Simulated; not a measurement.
# TlClO4, PBE: a self-consistent calculation at fixed positions

Program: an electronic-structure code (development build), plane waves with its own PAW datasets. The cell is strained, with displaced atoms. It was generated, and needn't be a real material.

## Input

Lengths are in Å, energies in eV and positions fractional. Keys for the starting density, mixing and convergence are left out.

```yaml
crystal:
  lattice:
    - [0.007996, 3.804515, 3.782051]
    - [3.827433, -0.006733, 3.79678]
    - [3.809169, 3.80098, 0.011531]
  atoms:
    - { symbol: Tl, position: [0.50157, 0.504619, 0.487659] }
    - { symbol: Cl, position: [0.009322, 0.996295, 0.996831] }
    - { symbol: O, position: [0.140923, 0.115616, 0.133745] }
    - { symbol: O, position: [0.617522, 0.130023, 0.13043] }
    - { symbol: O, position: [0.120547, 0.127027, 0.613544] }
    - { symbol: O, position: [0.125794, 0.62183, 0.116231] }
kpoints:
  mp_grid: { grid: [4, 4, 4], shift: [0.5, 0.5, 0.0] }
magnetization:
  spin_polarized: false
scf:
  occupations: { method: fermi_dirac }
  lower_state_search: "off"
hamiltonian:
  pseudopotentials: { kind: paw }
  xc: pbe
basis:
  ecutwfc: 420
```

## Result

- Free energy: -14782.1373 eV per cell, -2463.6895 eV per atom (its zero depends on the PAW datasets)
- Energy extrapolated to zero smearing: -14782.1370 eV per cell
- Valence electrons: 44
- k-points at the start of the run: 32
- Spin: not polarised

Electrons near each atom are the smooth valence density's integral over a sphere (radii in Å: Tl 1.40, Cl 1.28, O 0.95). The spheres may overlap, only waves up to 11 Å⁻¹ are summed, and the values aren't ionic charges.

| Atom | Electrons |
|---|---|
| Tl 1 | 11.08 |
| Cl 2 | 7.48 |
| O 3 | 5.50 |
| O 4 | 5.49 |
| O 5 | 5.52 |
| O 6 | 5.55 |

Long-wave Fourier components of the smooth valence density, as its integral over the cell times exp(-iG·r), in electrons:

| h k l | d, Å | Re | Im |
|---|---|---|---|
| 0 1 0 | 4.405 | 2.61 | -7.01 |
| 1 1 1 | 4.394 | 1.77 | 7.79 |
| 1 0 0 | 4.382 | 2.12 | -7.94 |
| 0 0 1 | 4.377 | 2.26 | -8.36 |
| 0 1 1 | 3.814 | 11.7 | 0.56 |
| 1 0 1 | 3.806 | 11.5 | 0.48 |
| 1 1 0 | 3.784 | 12.3 | -0.44 |
| 1 -1 0 | 2.698 | 8.46 | -0.78 |
| 1 2 1 | 2.696 | 8.51 | -0.06 |
| 1 1 2 | 2.691 | 8.48 | 0.97 |
| 0 1 -1 | 2.684 | 8.42 | 0.30 |
| 2 1 1 | 2.682 | 8.48 | 1.38 |
| 1 0 -1 | 2.677 | 8.41 | -1.30 |
| 0 2 1 | 2.304 | -7.97 | -5.06 |

This state isn't known to be the ground state.
